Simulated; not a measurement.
# Rb3Al3Cl2, PBE: a self-consistent calculation at fixed positions

Program: an electronic-structure code (development build), plane waves with its own PAW datasets. The cell is a known structure type with other elements put in, at an estimated volume. It was generated, and needn't be a real material.

## Input

Lengths are in Å, energies in eV and positions fractional. Keys for the starting density, mixing and convergence are left out.

```yaml
crystal:
  lattice:
    - [3.193805, 5.531831, 0.0]
    - [-3.193805, 5.531831, 0.0]
    - [-3.193805, 1.84394, 7.167844]
  atoms:
    - { symbol: Rb, position: [0.5, 0.0, 0.5] }
    - { symbol: Rb, position: [0.0813, 0.8374, 0.2439] }
    - { symbol: Rb, position: [0.9187, 0.1626, 0.7561] }
    - { symbol: Al, position: [0.5, 0.5, 0.0] }
    - { symbol: Al, position: [0.0, 0.5, 0.0] }
    - { symbol: Al, position: [0.5, 0.0, 0.0] }
    - { symbol: Cl, position: [0.2471, 0.5058, 0.7413] }
    - { symbol: Cl, position: [0.7529, 0.4942, 0.2587] }
kpoints:
  mp_grid: { grid: [4, 4, 3], shift: [0.0, 0.5, 0.0] }
magnetization:
  spin_polarized: false
scf:
  occupations: { method: gaussian, width: 0.0236 }
  lower_state_search: "off"
hamiltonian:
  pseudopotentials: { kind: paw }
  xc: pbe
basis:
  ecutwfc: 420
```

## Result

- Free energy: -13575.7583 eV per cell, -1696.9698 eV per atom (its zero depends on the PAW datasets)
- Energy extrapolated to zero smearing: -13575.7570 eV per cell
- Valence electrons: 50
- k-points at the start of the run: 16
- Spin: not polarised

Electrons near each atom are the smooth valence density's integral over a sphere (radii in Å: Rb 1.40, Al 1.40, Cl 1.28). The spheres may overlap, only waves up to 11 Å⁻¹ are summed, and the values aren't ionic charges.

| Atom | Electrons |
|---|---|
| Rb 1 | 7.44 |
| Rb 2 | 7.48 |
| Rb 3 | 7.48 |
| Al 4 | 1.81 |
| Al 5 | 1.81 |
| Al 6 | 1.80 |
| Cl 7 | 6.25 |
| Cl 8 | 6.25 |

Long-wave Fourier components of the smooth valence density, as its integral over the cell times exp(-iG·r), in electrons:

| h k l | d, Å | Re | Im |
|---|---|---|---|
| 0 0 1 | 7.168 | -0.43 | 0.00 |
| 1 1 0 | 5.357 | 3.42 | 0.00 |
| 0 1 1 | 5.357 | 3.40 | 0.00 |
| 1 0 0 | 5.357 | 3.42 | 0.00 |
| 0 1 0 | 4.919 | 0.66 | 0.00 |
| 1 0 -1 | 4.919 | 0.71 | 0.00 |
| 1 1 1 | 4.919 | 0.71 | 0.00 |
| 1 1 -1 | 3.855 | 8.44 | 0.00 |
| 0 1 2 | 3.855 | 8.45 | 0.00 |
| 1 0 1 | 3.855 | 8.44 | 0.00 |
| 0 0 2 | 3.584 | -11.1 | 0.00 |
| 1 1 2 | 3.395 | -12.3 | 0.00 |
| 0 1 -1 | 3.395 | -12.4 | 0.00 |
| 1 0 -2 | 3.395 | -12.3 | 0.00 |

This state isn't known to be the ground state.
